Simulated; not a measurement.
# ZnI2, a composed functional: a self-consistent calculation at fixed positions

Program: an electronic-structure code (development build), plane waves with its own PAW datasets. The cell is a known structure type with other elements put in, at an estimated volume. It was generated, and needn't be a real material.

## Input

Lengths are in Å, energies in eV and positions fractional. Keys for the starting density, mixing and convergence are left out.

```yaml
crystal:
  lattice:
    - [4.134687, 0.0, 0.0]
    - [-2.067343, 3.580748, 0.0]
    - [0.0, 0.0, 6.778501]
  atoms:
    - { symbol: Zn, position: [0.0, 0.0, 0.0] }
    - { symbol: I, position: [0.33333, 0.66667, 0.25] }
    - { symbol: I, position: [0.66667, 0.33333, 0.75] }
kpoints:
  mp_grid: { grid: [3, 3, 2], shift: [0, 0, 0] }
magnetization:
  spin_polarized: false
scf:
  occupations: { method: gaussian, width: 0.0112 }
hamiltonian:
  pseudopotentials: { kind: paw }
  xc:
    exchange: pbe
    correlation: pbe
    exx: { coeff: 0.409, omega: 0.284 }
basis:
  ecutwfc: 420
```

## Result

The hybrid ran on the mesh above. Its free energy and density were then corrected to a 5×5×3 mesh, by adding the change that a PBE run showed between the two meshes.

- Free energy: -18361.7906 eV per cell, -6120.5969 eV per atom (its zero depends on the PAW datasets)
- Valence electrons: 46
- k-points at the start of the run: 6
- Spin: not polarised

Electrons near each atom are the smooth valence density's integral over a sphere (radii in Å: Zn 1.40, I 1.40). The spheres may overlap, only waves up to 11 Å⁻¹ are summed, and the values aren't ionic charges.

| Atom | Electrons |
|---|---|
| Zn 1 | 10.79 |
| I 2 | 15.10 |
| I 3 | 15.10 |

Long-wave Fourier components of the smooth valence density, as the integral over the cell of the density times exp(-iG·r), in electrons:

| h k l | d, Å | Re | Im |
|---|---|---|---|
| 0 0 1 | 6.779 | 10.9 | 0.00 |
| 0 1 0 | 3.581 | -2.50 | 0.00 |
| 1 0 0 | 3.581 | -2.50 | 0.00 |
| 1 -1 0 | 3.581 | -2.50 | 0.00 |
| 0 0 2 | 3.389 | -13.4 | 0.00 |
| 1 -1 1 | 3.166 | 26.9 | 0.00 |
| 1 -1 -1 | 3.166 | -9.76 | 0.00 |
| 0 1 1 | 3.166 | 26.9 | 0.00 |
| 0 1 -1 | 3.166 | -9.76 | 0.00 |
| 1 0 1 | 3.166 | -9.76 | 0.00 |
| 1 0 -1 | 3.166 | 26.9 | 0.00 |
| 0 1 2 | 2.462 | 15.8 | 0.00 |
| 0 1 -2 | 2.462 | 15.7 | 0.00 |
| 1 0 2 | 2.462 | 15.7 | 0.00 |

This state isn't known to be the ground state.
